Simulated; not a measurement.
# MnZn3F12K4, PBE +U: a self-consistent calculation at fixed positions

Program: an electronic-structure code (development build), plane waves with its own PAW datasets. The cell is a crystal's, with a point defect. It was generated, and needn't be a real material.

## Input

Lengths are in Å, energies in eV and positions fractional. Keys for the starting density, mixing and convergence are left out.

```yaml
crystal:
  lattice:
    - [4.10933724, 4.10933724, 0.0]
    - [-4.10933724, 4.10933724, 0.0]
    - [0.0, 0.0, 8.21867448]
  atoms:
    - { symbol: Mn, position: [0.0, 0.0, 0.0], spin: 5.0 }
    - { symbol: Zn, position: [0.0, 0.0, 0.5] }
    - { symbol: Zn, position: [0.5, 0.5, 0.0] }
    - { symbol: Zn, position: [0.5, 0.5, 0.5] }
    - { symbol: F, position: [0.266180597, 0.733819403, 0.0] }
    - { symbol: F, position: [0.25, 0.75, 0.5] }
    - { symbol: F, position: [0.733819403, 0.266180597, 0.0] }
    - { symbol: F, position: [0.75, 0.25, 0.5] }
    - { symbol: F, position: [0.266180597, 0.266180597, 0.0] }
    - { symbol: F, position: [0.25, 0.25, 0.5] }
    - { symbol: F, position: [0.733819403, 0.733819403, 0.0] }
    - { symbol: F, position: [0.75, 0.75, 0.5] }
    - { symbol: F, position: [0.0, 0.0, 0.266180597] }
    - { symbol: F, position: [0.0, 0.0, 0.733819403] }
    - { symbol: F, position: [0.5, 0.5, 0.25] }
    - { symbol: F, position: [0.5, 0.5, 0.75] }
    - { symbol: K, position: [0.5, 0.0, 0.25] }
    - { symbol: K, position: [0.5, 0.0, 0.75] }
    - { symbol: K, position: [0.0, 0.5, 0.25] }
    - { symbol: K, position: [0.0, 0.5, 0.75] }
kpoints:
  mp_grid: { grid: [3, 3, 3], shift: [0.5, 0.5, 0.5] }
magnetization:
  spin_polarized: true
scf:
  occupations: { method: fermi_dirac }
hamiltonian:
  pseudopotentials: { kind: paw }
  xc: pbe
  hubbard:
    projectors: all-electron-ortho-atomic
    sites: [{ species: Mn, l: d, u_eff: 4.11 }]
basis:
  ecutwfc: 420
```

## Result

- Free energy: -29724.0457 eV per cell, -1486.2023 eV per atom (its zero depends on the PAW datasets)
- Energy extrapolated to zero smearing: -29724.0457 eV per cell
- Valence electrons: 171
- k-points at the start of the run: 6
- Spin: collinear
- Total spin moment of the cell: about 5.0 μB

Electrons near each atom are the smooth valence density's integral over a sphere (radii in Å: Mn 1.40, Zn 1.40, F 0.96, K 1.40). The spheres may overlap, only waves up to 11 Å⁻¹ are summed, and the values aren't ionic charges. The spin moments are the program's own, from other spheres that don't overlap.

| Atom | Electrons | Spin moment, μB |
|---|---|---|
| Mn 1 | 13.84 | 4.31 |
| Zn 2 | 11.77 | 0.00 |
| Zn 3 | 12.11 | 0.00 |
| Zn 4 | 11.46 | 0.00 |
| F 5 | 6.73 | 0.02 |
| F 6 | 6.71 | 0.00 |
| F 7 | 6.73 | 0.02 |
| F 8 | 6.71 | 0.00 |
| F 9 | 6.73 | 0.02 |
| F 10 | 6.71 | 0.00 |
| F 11 | 6.73 | 0.02 |
| F 12 | 6.71 | 0.00 |
| F 13 | 6.73 | 0.02 |
| F 14 | 6.73 | 0.02 |
| F 15 | 6.71 | 0.00 |
| F 16 | 6.71 | 0.00 |
| K 17 | 7.82 | 0.00 |
| K 18 | 7.82 | 0.00 |
| K 19 | 7.82 | 0.00 |
| K 20 | 7.82 | 0.00 |

Eigenvalues of the Hubbard occupation matrices (spin up; spin down):

- Mn 1 3d: 1.00 1.00 1.00 1.00 1.00; 0.02 0.02 0.02 0.06 0.07

Long-wave Fourier components of the smooth valence density, as its integral over the cell times exp(-iG·r), in electrons:

| h k l | d, Å | Re | Im |
|---|---|---|---|
| 0 0 1 | 8.219 | 1.31 | 0.00 |
| 0 1 0 | 5.811 | -0.20 | 0.00 |
| 1 0 0 | 5.811 | -0.20 | 0.00 |
| 0 1 1 | 4.745 | -1.53 | 0.00 |
| 0 1 -1 | 4.745 | -1.53 | 0.00 |
| 1 0 1 | 4.745 | -1.53 | 0.00 |
| 1 0 -1 | 4.745 | -1.53 | 0.00 |
| 0 0 2 | 4.109 | 40.4 | 0.00 |
| 1 1 0 | 4.109 | 40.4 | 0.00 |
| 1 -1 0 | 4.109 | 40.4 | 0.00 |
| 1 1 1 | 3.675 | 1.21 | 0.00 |
| 1 1 -1 | 3.675 | 1.21 | 0.00 |
| 1 -1 1 | 3.675 | 1.21 | 0.00 |
| 1 -1 -1 | 3.675 | 1.21 | 0.00 |

This state isn't known to be the ground state.
